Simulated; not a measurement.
# TaGa, r2SCAN: a self-consistent calculation at fixed positions

Program: an electronic-structure code (development build), plane waves with its own PAW datasets. The system is an isolated atom, molecule or cluster in a periodic box.

## Input

Lengths are in Å, energies in eV and positions fractional. Keys for the starting density, mixing and convergence are left out.

```yaml
crystal:
  lattice:
    - [12.963257, 0.0, 0.0]
    - [0.0, 12.963257, 0.0]
    - [0.0, 0.0, 12.963257]
  atoms:
    - { symbol: Ta, position: [0.5, 0.5, 0.388498288], spin: 1.0 }
    - { symbol: Ga, position: [0.5, 0.5, 0.611501712], spin: 1.0 }
kpoints:
  mp_grid: { grid: [1, 1, 1], shift: [0.0, 0.0, 0.0] }
magnetization:
  spin_polarized: true
scf:
  occupations: { method: fermi_dirac }
hamiltonian:
  pseudopotentials: { kind: paw }
  xc: r2scan
basis:
  ecutwfc: 500
```

## Result

- Free energy: -13725.6880 eV per cell, -6862.8440 eV per atom (its zero depends on the PAW datasets)
- Energy extrapolated to zero smearing: -13725.6835 eV per cell
- Valence electrons: 26
- k-points at the start of the run: 1
- Spin: collinear
- Total spin moment of the cell: about 4.0 μB

Electrons near each atom are the smooth valence density's integral over a sphere (radii in Å: Ta 1.40, Ga 1.40). The spheres may overlap, only waves up to 11 Å⁻¹ are summed, and the values aren't ionic charges. The spin moments are the program's own, from other spheres that don't overlap.

| Atom | Electrons | Spin moment, μB |
|---|---|---|
| Ta 1 | 10.82 | 2.22 |
| Ga 2 | 11.57 | 0.23 |

Long-wave Fourier components of the smooth valence density, as its integral over the cell times exp(-iG·r), in electrons:

| h k l | d, Å | Re | Im |
|---|---|---|---|
| 0 0 1 | 12.963 | -19.2 | 0.13 |
| 0 1 0 | 12.963 | -25.1 | 0.00 |
| 1 0 0 | 12.963 | -25.1 | 0.00 |
| 0 1 1 | 9.166 | 18.5 | -0.30 |
| 0 1 -1 | 9.166 | 18.5 | 0.30 |
| 1 0 1 | 9.166 | 18.5 | -0.30 |
| 1 0 -1 | 9.166 | 18.5 | 0.30 |
| 1 1 0 | 9.166 | 24.2 | 0.00 |
| 1 -1 0 | 9.166 | 24.2 | 0.00 |
| 1 1 1 | 7.484 | -17.9 | 0.45 |
| 1 1 -1 | 7.484 | -17.9 | -0.45 |
| 1 -1 1 | 7.484 | -17.9 | 0.45 |
| 1 -1 -1 | 7.484 | -17.9 | -0.45 |
| 0 0 2 | 6.482 | 3.96 | -0.76 |

This state isn't known to be the ground state.
